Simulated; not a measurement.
# Mn2N2, r2SCAN: a self-consistent calculation at fixed positions

Program: an electronic-structure code (development build), plane waves with its own PAW datasets. The cell is a known structure type with other elements put in, at an estimated volume. It was generated, and needn't be a real material.

## Input

Lengths are in Å, energies in eV and positions fractional. Keys for the starting density, mixing and convergence are left out.

```yaml
crystal:
  lattice:
    - [4.22437121, 2.1121856, 2.1121856]
    - [2.1121856, 4.22437121, 2.1121856]
    - [2.1121856, 2.1121856, 4.22437121]
  atoms:
    - { symbol: Mn, position: [0.0, 0.0, 0.0], spin: 4.0 }
    - { symbol: Mn, position: [0.5, 0.5, 0.5], spin: 4.0 }
    - { symbol: "N", position: [0.25, 0.25, 0.25] }
    - { symbol: "N", position: [0.75, 0.75, 0.75] }
kpoints:
  mp_grid: { grid: [7, 7, 7], shift: [0.5, 0.5, 0.5] }
magnetization:
  spin_polarized: true
scf:
  occupations: { method: fermi_dirac }
hamiltonian:
  pseudopotentials: { kind: paw }
  xc: r2scan
basis:
  ecutwfc: 500
```

## Result

- Free energy: -8579.7470 eV per cell, -2144.9368 eV per atom (its zero depends on the PAW datasets)
- Energy extrapolated to zero smearing: -8579.7185 eV per cell
- Valence electrons: 40
- k-points at the start of the run: 44
- Spin: collinear
- Total spin moment of the cell: about 7.5 μB

Electrons near each atom are the smooth valence density's integral over a sphere (radii in Å: Mn 1.40, N 1.02). The spheres may overlap, only waves up to 11 Å⁻¹ are summed, and the values aren't ionic charges. The spin moments are the program's own, from other spheres that don't overlap.

| Atom | Electrons | Spin moment, μB |
|---|---|---|
| Mn 1 | 14.78 | 3.39 |
| Mn 2 | 14.78 | 3.39 |
| N 3 | 4.97 | 0.01 |
| N 4 | 4.97 | 0.01 |

Long-wave Fourier components of the smooth valence density, as its integral over the cell times exp(-iG·r), in electrons:

| h k l | d, Å | Re | Im |
|---|---|---|---|
| 1 0 1 | 2.439 | 12.3 | 0.00 |
| 0 1 1 | 2.439 | 12.3 | 0.00 |
| 1 1 0 | 2.439 | 12.3 | 0.00 |
| 2 2 2 | 2.439 | 12.3 | 0.00 |
| 1 1 2 | 2.112 | 20.4 | 0.00 |
| 1 2 1 | 2.112 | 20.4 | 0.00 |
| 2 1 1 | 2.112 | 20.4 | 0.00 |
| 0 1 -1 | 1.494 | 12.4 | 0.00 |
| 1 0 -1 | 1.494 | 12.4 | 0.00 |
| 1 -1 0 | 1.494 | 12.4 | 0.00 |
| 2 3 3 | 1.494 | 12.4 | 0.00 |
| 3 2 3 | 1.494 | 12.4 | 0.00 |
| 3 3 2 | 1.494 | 12.4 | 0.00 |
| 0 0 2 | 1.274 | 6.71 | 0.00 |

This state isn't known to be the ground state.
